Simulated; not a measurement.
# TeCu2Na2O6, LDA: a self-consistent calculation at fixed positions

Program: an electronic-structure code (development build), plane waves with its own PAW datasets. The cell matches entry 4309206 of the Crystallography Open Database, at 0.966 times its volume per atom.

## Input

Lengths are in Å, energies in eV and positions fractional. Keys for the starting density, mixing and convergence are left out.

```yaml
crystal:
  lattice:
    - [2.82039174, 4.28804928, 0.0]
    - [2.82039174, -4.28804928, 0.0]
    - [2.3632786, 0.0, -5.37350887]
  atoms:
    - { symbol: Te, position: [0.0, 0.0, 0.0] }
    - { symbol: Cu, position: [0.66475, 0.33525, 0.0] }
    - { symbol: Cu, position: [0.33525, 0.66475, 0.0] }
    - { symbol: Na, position: [0.18392, 0.81608, 0.5] }
    - { symbol: Na, position: [0.81608, 0.18392, 0.5] }
    - { symbol: O, position: [0.3568, 0.0304, 0.7879] }
    - { symbol: O, position: [0.9696, 0.6432, 0.2121] }
    - { symbol: O, position: [0.6432, 0.9696, 0.2121] }
    - { symbol: O, position: [0.0304, 0.3568, 0.7879] }
    - { symbol: O, position: [0.7574, 0.7574, 0.836] }
    - { symbol: O, position: [0.2426, 0.2426, 0.164] }
kpoints:
  mp_grid: { grid: [4, 4, 4], shift: [0.0, 0.0, 0.5] }
magnetization:
  spin_polarized: false
scf:
  occupations: { method: gaussian, width: 0.0258 }
  lower_state_search: "off"
hamiltonian:
  pseudopotentials: { kind: paw }
  xc: lda
basis:
  ecutwfc: 420
```

## Result

- Free energy: -26200.4040 eV per cell, -2381.8549 eV per atom (its zero depends on the PAW datasets)
- Energy extrapolated to zero smearing: -26200.4040 eV per cell
- Valence electrons: 108
- k-points at the start of the run: 20
- Spin: not polarised

Electrons near each atom are the smooth valence density's integral over a sphere (radii in Å: Te 1.40, Cu 1.40, Na 1.40, O 0.95). The spheres may overlap, only waves up to 11 Å⁻¹ are summed, and the values aren't ionic charges.

| Atom | Electrons |
|---|---|
| Te 1 | 15.52 |
| Cu 2 | 19.07 |
| Cu 3 | 19.07 |
| Na 4 | 8.52 |
| Na 5 | 8.52 |
| O 6 | 5.72 |
| O 7 | 5.72 |
| O 8 | 5.72 |
| O 9 | 5.72 |
| O 10 | 5.71 |
| O 11 | 5.71 |

Long-wave Fourier components of the smooth valence density, as its integral over the cell times exp(-iG·r), in electrons:

| h k l | d, Å | Re | Im |
|---|---|---|---|
| 0 0 1 | 5.373 | 42.2 | 0.00 |
| 0 1 0 | 4.424 | 5.38 | 0.00 |
| 1 0 0 | 4.424 | 5.38 | 0.00 |
| 1 -1 0 | 4.288 | -13.5 | 0.00 |
| 0 1 1 | 4.199 | -9.03 | 0.00 |
| 1 0 1 | 4.199 | -9.03 | 0.00 |
| 1 -1 1 | 3.352 | 7.59 | 0.00 |
| 1 -1 -1 | 3.352 | 7.59 | 0.00 |
| 0 1 -1 | 2.952 | -10.8 | 0.00 |
| 1 0 -1 | 2.952 | -10.8 | 0.00 |
| 1 1 1 | 2.810 | 26.3 | 0.00 |
| 0 1 2 | 2.757 | -7.05 | 0.00 |
| 1 0 2 | 2.757 | -7.05 | 0.00 |
| 0 0 2 | 2.687 | 29.9 | 0.00 |

This state isn't known to be the ground state.
